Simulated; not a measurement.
# Os11Pd4, PBE +U: a self-consistent calculation at fixed positions

Program: an electronic-structure code (development build), plane waves with its own PAW datasets. The cell is a known structure type with other elements put in, at an estimated volume. It was generated, and needn't be a real material.

## Input

Lengths are in Å, energies in eV and positions fractional. Keys for the starting density, mixing and convergence are left out.

```yaml
crystal:
  lattice:
    - [5.096281, 0.0, 0.0]
    - [-2.310611, 8.575396, 0.0]
    - [-0.918101, -0.188017, 4.964588]
  atoms:
    - { symbol: Os, position: [0.7196, 0.3702, 0.1802] }
    - { symbol: Os, position: [0.2804, 0.6298, 0.8198] }
    - { symbol: Os, position: [0.0, 0.0, 0.0] }
    - { symbol: Os, position: [0.8932, 0.1242, 0.4833] }
    - { symbol: Os, position: [0.1068, 0.8758, 0.5167] }
    - { symbol: Pd, position: [0.85543, 0.39943, 0.69743] }
    - { symbol: Pd, position: [0.14457, 0.60057, 0.30257] }
    - { symbol: Os, position: [0.1705, 0.3214, 0.0547] }
    - { symbol: Os, position: [0.8295, 0.6786, 0.9453] }
    - { symbol: Os, position: [0.5327, 0.1255, 0.8439] }
    - { symbol: Os, position: [0.4673, 0.8745, 0.1561] }
    - { symbol: Pd, position: [0.38915, 0.13307, 0.33365] }
    - { symbol: Pd, position: [0.61085, 0.86693, 0.66635] }
    - { symbol: Os, position: [0.3316, 0.3717, 0.5738] }
    - { symbol: Os, position: [0.6684, 0.6283, 0.4262] }
kpoints:
  mp_grid: { grid: [4, 2, 4], shift: [0.0, 0.0, 0.0] }
magnetization:
  spin_polarized: false
scf:
  occupations: { method: fermi_dirac, width: 0.0527 }
  lower_state_search: "off"
hamiltonian:
  pseudopotentials: { kind: paw }
  xc: pbe
  hubbard:
    projectors: all-electron-ortho-atomic
    sites:
      - { species: Os, l: d, u_eff: 2.51 }
      - { species: Pd, l: d, u_eff: 1.44 }
basis:
  ecutwfc: 420
```

## Result

- Free energy: -153078.7368 eV per cell, -10205.2491 eV per atom (its zero depends on the PAW datasets)
- Energy extrapolated to zero smearing: -153078.6746 eV per cell
- Valence electrons: 248
- k-points at the start of the run: 20
- Spin: not polarised

Electrons near each atom are the smooth valence density's integral over a sphere (radii in Å: Os 1.40, Pd 1.40). The spheres may overlap, only waves up to 11 Å⁻¹ are summed, and the values aren't ionic charges.

| Atom | Electrons |
|---|---|
| Os 1 | 15.07 |
| Os 2 | 15.07 |
| Os 3 | 15.03 |
| Os 4 | 14.89 |
| Os 5 | 14.89 |
| Pd 6 | 17.97 |
| Pd 7 | 17.97 |
| Os 8 | 15.07 |
| Os 9 | 15.07 |
| Os 10 | 14.90 |
| Os 11 | 14.90 |
| Pd 12 | 18.17 |
| Pd 13 | 18.17 |
| Os 14 | 15.06 |
| Os 15 | 15.06 |

Eigenvalues of the Hubbard occupation matrices (for one spin):

- Os 1 5d: 0.67 0.68 0.71 0.72 0.74
- Os 2 5d: 0.67 0.68 0.71 0.72 0.74
- Os 3 5d: 0.64 0.69 0.70 0.72 0.74
- Os 4 5d: 0.68 0.69 0.70 0.72 0.74
- Os 5 5d: 0.68 0.69 0.70 0.72 0.74
- Pd 6 4d: 0.88 0.89 0.91 0.91 0.95
- Pd 7 4d: 0.88 0.89 0.91 0.91 0.95
- Os 8 5d: 0.67 0.69 0.70 0.71 0.73
- Os 9 5d: 0.67 0.69 0.70 0.71 0.73
- Os 10 5d: 0.67 0.69 0.71 0.71 0.74
- Os 11 5d: 0.67 0.69 0.71 0.71 0.74
- Pd 12 4d: 0.88 0.89 0.90 0.91 0.94
- Pd 13 4d: 0.88 0.89 0.90 0.91 0.94
- Os 14 5d: 0.68 0.68 0.70 0.72 0.73
- Os 15 5d: 0.68 0.68 0.70 0.72 0.73

Long-wave Fourier components of the smooth valence density, as its integral over the cell times exp(-iG·r), in electrons:

| h k l | d, Å | Re | Im |
|---|---|---|---|
| 0 1 0 | 8.569 | -1.57 | 0.00 |
| 0 0 1 | 4.965 | -11.3 | 0.00 |
| 1 0 0 | 4.836 | -1.97 | 0.00 |
| 1 -1 0 | 4.783 | -11.0 | 0.00 |
| 0 1 -1 | 4.368 | 5.76 | 0.00 |
| 0 2 0 | 4.285 | 0.48 | 0.00 |
| 0 1 1 | 4.227 | -4.95 | 0.00 |
| 1 0 -1 | 3.837 | 20.5 | 0.00 |
| 1 1 0 | 3.805 | -16.4 | 0.00 |
| 1 -1 -1 | 3.763 | 11.2 | 0.00 |
| 1 -2 0 | 3.729 | 19.0 | 0.00 |
| 0 2 -1 | 3.306 | 12.2 | 0.00 |
| 1 1 -1 | 3.289 | -3.51 | 0.00 |
| 1 -1 1 | 3.196 | -19.4 | 0.00 |

This state isn't known to be the ground state.
